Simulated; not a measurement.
# Br4Rb2I2Pd, a composed functional: a self-consistent calculation at fixed positions

Program: an electronic-structure code (development build), plane waves with its own PAW datasets. The cell is disordered. It was generated, and needn't be a real material.

## Input

Lengths are in Å, energies in eV and positions fractional. Keys for the starting density, mixing and convergence are left out.

```yaml
crystal:
  lattice:
    - [7.186004, -1.450522, -0.192807]
    - [-0.987783, 7.237689, -0.867242]
    - [-0.109437, -1.411625, 6.879379]
  atoms:
    - { symbol: Br, position: [0.934719, 0.259334, 0.861867] }
    - { symbol: Br, position: [0.926469, 0.650872, 0.250678] }
    - { symbol: Br, position: [0.528603, 0.198997, 0.902844] }
    - { symbol: Br, position: [0.214508, 0.242768, 0.141868] }
    - { symbol: Rb, position: [0.648762, 0.244591, 0.41931] }
    - { symbol: Rb, position: [0.667847, 0.769989, 0.897135] }
    - { symbol: I, position: [0.355909, 0.703678, 0.306166] }
    - { symbol: I, position: [0.190617, 0.433643, 0.581958] }
    - { symbol: Pd, position: [0.179551, 0.80366, 0.952138] }
kpoints:
  mp_grid: { grid: [3, 3, 3], shift: [0.5, 0.0, 0.0] }
magnetization:
  spin_polarized: false
scf:
  occupations: { method: fermi_dirac }
  lower_state_search: "off"
hamiltonian:
  pseudopotentials: { kind: paw }
  xc: { exchange: slater, correlation: lyp }
basis:
  ecutwfc: 420
```

## Result

- Free energy: -38246.0913 eV per cell, -4249.5657 eV per atom (its zero depends on the PAW datasets)
- Energy extrapolated to zero smearing: -38245.9534 eV per cell
- Valence electrons: 98
- k-points at the start of the run: 14
- Spin: not polarised

Electrons near each atom are the smooth valence density's integral over a sphere (radii in Å: Br 1.40, Rb 1.40, I 1.40, Pd 1.40). The spheres may overlap, only waves up to 11 Å⁻¹ are summed, and the values aren't ionic charges.

| Atom | Electrons |
|---|---|
| Br 1 | 5.89 |
| Br 2 | 5.92 |
| Br 3 | 5.89 |
| Br 4 | 5.93 |
| Rb 5 | 7.41 |
| Rb 6 | 7.41 |
| I 7 | 14.98 |
| I 8 | 14.94 |
| Pd 9 | 16.83 |

Long-wave Fourier components of the smooth valence density, as its integral over the cell times exp(-iG·r), in electrons:

| h k l | d, Å | Re | Im |
|---|---|---|---|
| 1 0 0 | 6.896 | 1.40 | -28.2 |
| 0 0 1 | 6.632 | 9.01 | -3.68 |
| 0 1 0 | 6.574 | -13.0 | 11.3 |
| 1 -1 0 | 5.857 | -19.8 | 10.9 |
| 0 1 -1 | 5.700 | 8.15 | 11.5 |
| 1 0 -1 | 5.076 | 9.40 | -6.85 |
| 1 -1 1 | 4.895 | -2.19 | -15.9 |
| 1 0 1 | 4.531 | 1.07 | 7.94 |
| 1 1 0 | 4.110 | 8.87 | 8.12 |
| 0 1 1 | 4.050 | 26.3 | 15.9 |
| 1 1 -1 | 4.020 | 11.3 | -0.72 |
| 1 -1 -1 | 4.015 | 1.57 | -21.9 |
| 2 -1 0 | 3.598 | 12.4 | 6.21 |
| 1 -2 1 | 3.513 | 4.67 | -0.55 |

This state isn't known to be the ground state.
